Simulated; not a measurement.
# Fe2Ge2Zr, r2SCAN with spin-orbit coupling: a self-consistent calculation at fixed positions

Program: an electronic-structure code (development build), plane waves with its own PAW datasets. The cell is a known structure type with other elements put in, then strained and with its atoms displaced. It was generated, and needn't be a real material.

## Input

Lengths are in Å, energies in eV and positions fractional. Keys for the starting density, mixing and convergence are left out.

```yaml
crystal:
  lattice:
    - [-0.055343, 4.00111, -0.006249]
    - [3.869168, -0.055343, -0.022089]
    - [1.935345, 1.980927, -4.974233]
  atoms:
    - { symbol: Fe, position: [0.766536, 0.281129, 0.486769] }
    - { symbol: Fe, position: [0.250276, 0.727593, 0.493708] }
    - { symbol: Ge, position: [0.35533, 0.364063, 0.265692] }
    - { symbol: Ge, position: [0.630612, 0.621498, 0.741672] }
    - { symbol: Zr, position: [0.00424, 0.998958, 0.995843] }
kpoints:
  mp_grid: { grid: [5, 5, 4], shift: [0.0, 0.5, 0.5] }
magnetization:
  noncollinear: true
  spin_orbit: true
scf:
  occupations: { method: fermi_dirac }
hamiltonian:
  pseudopotentials: { kind: paw_fr }
  xc: r2scan
basis:
  ecutwfc: 500
```

## Result

- Free energy: -21760.0639 eV per cell, -4352.0128 eV per atom (its zero depends on the PAW datasets)
- Energy extrapolated to zero smearing: -21759.9967 eV per cell
- Valence electrons: 72
- k-points at the start of the run: 50
- Spin: spinor wavefunctions, with every site's spin moment under 0.01 μB

Electrons near each atom are the smooth valence density's integral over a sphere (radii in Å: Fe 1.40, Ge 1.40, Zr 1.40). The spheres may overlap, only waves up to 11 Å⁻¹ are summed, and the values aren't ionic charges.

| Atom | Electrons |
|---|---|
| Fe 1 | 16.20 |
| Fe 2 | 16.18 |
| Ge 3 | 13.65 |
| Ge 4 | 13.49 |
| Zr 5 | 9.80 |

Long-wave Fourier components of the smooth valence density, as its integral over the cell times exp(-iG·r), in electrons:

| h k l | d, Å | Re | Im |
|---|---|---|---|
| 0 0 1 | 4.960 | -21.0 | -1.46 |
| 1 0 1 | 3.714 | -8.83 | -0.34 |
| 1 0 0 | 3.705 | -5.42 | -0.88 |
| 0 1 1 | 3.618 | -3.48 | 0.04 |
| 0 1 0 | 3.590 | -11.9 | -0.50 |
| 1 -1 0 | 2.821 | 2.03 | 0.36 |
| 1 1 1 | 2.742 | 2.16 | 1.67 |
| 1 0 2 | 2.553 | 18.1 | 0.10 |
| 1 0 -1 | 2.544 | 17.3 | 0.89 |
| 0 1 2 | 2.528 | 15.9 | 0.01 |
| 0 1 -1 | 2.499 | 21.7 | 0.49 |
| 0 0 2 | 2.480 | 7.45 | 3.51 |
| 1 -1 -1 | 2.458 | 22.1 | -2.06 |
| 1 -1 1 | 2.446 | 23.9 | 0.69 |

A later search on this cell and these settings reached a state 81 meV per atom lower, so the state above isn't the ground state.
